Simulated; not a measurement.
# Br2O2Sc2Zr2S2, PBE: a self-consistent calculation at fixed positions

Program: an electronic-structure code (development build), plane waves with its own PAW datasets. The cell is a stack of two films. It was generated, and needn't be a real material.

## Input

Lengths are in Å, energies in eV and positions fractional. Keys for the starting density, mixing and convergence are left out.

```yaml
crystal:
  lattice:
    - [3.613886, 0.007022, -6.7e-05]
    - [0.007421, 3.829499, 0.003927]
    - [-0.000295, 0.016261, 15.816288]
  atoms:
    - { symbol: Br, position: [0.279926, 0.594677, 0.096591] }
    - { symbol: Br, position: [0.77455, 0.088553, 0.492607] }
    - { symbol: O, position: [0.77807, 0.096301, 0.278054] }
    - { symbol: O, position: [0.273473, 0.579315, 0.312957] }
    - { symbol: Sc, position: [0.782307, 0.590824, 0.23382] }
    - { symbol: Sc, position: [0.270878, 0.083242, 0.359808] }
    - { symbol: Zr, position: [0.342363, 0.016669, 0.867619] }
    - { symbol: Zr, position: [0.845711, 0.549765, 0.718616] }
    - { symbol: S, position: [0.315865, 0.012574, 0.670511] }
    - { symbol: S, position: [0.826414, 0.526056, 0.912698] }
kpoints:
  mp_grid: { grid: [5, 5, 2], shift: [0.5, 0.0, 0.0] }
magnetization:
  spin_polarized: false
scf:
  occupations: { method: fermi_dirac }
  lower_state_search: "off"
hamiltonian:
  pseudopotentials: { kind: paw }
  xc: pbe
basis:
  ecutwfc: 420
```

## Result

- Free energy: -21160.3329 eV per cell, -2116.0333 eV per atom (its zero depends on the PAW datasets)
- Energy extrapolated to zero smearing: -21160.2466 eV per cell
- Valence electrons: 84
- k-points at the start of the run: 26
- Spin: not polarised

Electrons near each atom are the smooth valence density's integral over a sphere (radii in Å: Br 1.40, O 0.95, Sc 1.40, Zr 1.40, S 1.32). The spheres may overlap, only waves up to 11 Å⁻¹ are summed, and the values aren't ionic charges.

| Atom | Electrons |
|---|---|
| Br 1 | 6.07 |
| Br 2 | 6.09 |
| O 3 | 5.75 |
| O 4 | 5.75 |
| Sc 5 | 9.81 |
| Sc 6 | 9.78 |
| Zr 7 | 9.86 |
| Zr 8 | 9.87 |
| S 9 | 5.35 |
| S 10 | 5.35 |

Long-wave Fourier components of the smooth valence density, as its integral over the cell times exp(-iG·r), in electrons:

| h k l | d, Å | Re | Im |
|---|---|---|---|
| 0 0 1 | 15.816 | -2.51 | -6.24 |
| 0 0 2 | 7.908 | -23.9 | 15.3 |
| 0 0 3 | 5.272 | 8.30 | 7.13 |
| 0 0 4 | 3.954 | -1.02 | -0.07 |
| 0 1 0 | 3.829 | 0.35 | 1.84 |
| 0 1 1 | 3.724 | -8.34 | 8.72 |
| 0 1 -1 | 3.720 | -8.19 | 3.08 |
| 1 0 0 | 3.614 | 0.87 | -0.28 |
| 1 0 -1 | 3.523 | -1.31 | -1.57 |
| 1 0 1 | 3.523 | -1.93 | -1.29 |
| 0 1 2 | 3.449 | 14.3 | 7.32 |
| 0 1 -2 | 3.444 | 1.55 | -16.9 |
| 1 0 -2 | 3.287 | -11.6 | -2.38 |
| 1 0 2 | 3.287 | 5.86 | -9.05 |

This state isn't known to be the ground state.
